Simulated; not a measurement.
# Zn4Cu4O4, PBE: a self-consistent calculation at fixed positions

Program: an electronic-structure code (development build), plane waves with its own PAW datasets. The cell is a known structure type with other elements put in, then strained and with its atoms displaced. It was generated, and needn't be a real material.

## Input

Lengths are in Å, energies in eV and positions fractional. Keys for the starting density, mixing and convergence are left out.

```yaml
crystal:
  lattice:
    - [0.026014, -0.005487, 4.524431]
    - [3.863341, -3.848305, 2.289101]
    - [3.849192, 3.860171, -2.244695]
  atoms:
    - { symbol: Zn, position: [0.233736, 0.190085, 0.181474] }
    - { symbol: Zn, position: [0.572493, 0.188245, 0.817979] }
    - { symbol: Zn, position: [0.251827, 0.811073, 0.812228] }
    - { symbol: Zn, position: [0.918791, 0.839166, 0.184018] }
    - { symbol: Cu, position: [0.892155, 0.205141, 0.495392], spin: 1.0 }
    - { symbol: Cu, position: [0.902055, 0.505987, 0.793249], spin: 1.0 }
    - { symbol: Cu, position: [0.599202, 0.809099, 0.498867], spin: 1.0 }
    - { symbol: Cu, position: [0.598432, 0.506073, 0.207035], spin: 1.0 }
    - { symbol: O, position: [0.738028, 0.1855, 0.167259] }
    - { symbol: O, position: [0.061802, 0.184011, 0.810034] }
    - { symbol: O, position: [0.743703, 0.823258, 0.815444] }
    - { symbol: O, position: [0.43436, 0.815061, 0.181507] }
kpoints:
  mp_grid: { grid: [5, 4, 4], shift: [0.5, 0.0, 0.0] }
magnetization:
  spin_polarized: true
scf:
  occupations: { method: methfessel_paxton, width: 0.0558 }
hamiltonian:
  pseudopotentials: { kind: paw }
  xc: pbe
basis:
  ecutwfc: 420
```

## Result

- Free energy: -42036.4488 eV per cell, -3503.0374 eV per atom (its zero depends on the PAW datasets)
- Energy extrapolated to zero smearing: -42036.4486 eV per cell
- Valence electrons: 148
- k-points at the start of the run: 42
- Spin: collinear, with every site's spin moment under 0.01 μB

Electrons near each atom are the smooth valence density's integral over a sphere (radii in Å: Zn 1.40, Cu 1.40, O 0.95). The spheres may overlap, only waves up to 11 Å⁻¹ are summed, and the values aren't ionic charges.

| Atom | Electrons |
|---|---|
| Zn 1 | 11.45 |
| Zn 2 | 11.65 |
| Zn 3 | 11.46 |
| Zn 4 | 11.65 |
| Cu 5 | 19.82 |
| Cu 6 | 19.87 |
| Cu 7 | 19.96 |
| Cu 8 | 20.03 |
| O 9 | 5.93 |
| O 10 | 5.91 |
| O 11 | 5.93 |
| O 12 | 5.95 |

Long-wave Fourier components of the smooth valence density, as its integral over the cell times exp(-iG·r), in electrons:

| h k l | d, Å | Re | Im |
|---|---|---|---|
| 0 0 1 | 5.458 | 0.66 | -0.14 |
| 0 1 0 | 5.442 | 2.66 | -0.15 |
| 1 1 0 | 3.922 | 0.42 | -31.1 |
| 1 1 -1 | 3.905 | 2.44 | 32.8 |
| 1 0 0 | 3.897 | -0.40 | 33.7 |
| 1 0 -1 | 3.883 | -0.47 | -32.5 |
| 0 1 1 | 3.856 | -9.85 | -1.22 |
| 0 1 -1 | 3.852 | -8.21 | 0.80 |
| 1 1 1 | 2.757 | -0.73 | -1.81 |
| 1 2 0 | 2.755 | 0.27 | -1.31 |
| 1 2 -1 | 2.749 | -0.27 | 1.81 |
| 1 0 1 | 2.747 | 0.84 | 1.59 |
| 1 1 -2 | 2.739 | 0.14 | 2.17 |
| 1 0 -2 | 2.732 | -0.53 | -0.30 |

This state isn't known to be the ground state.
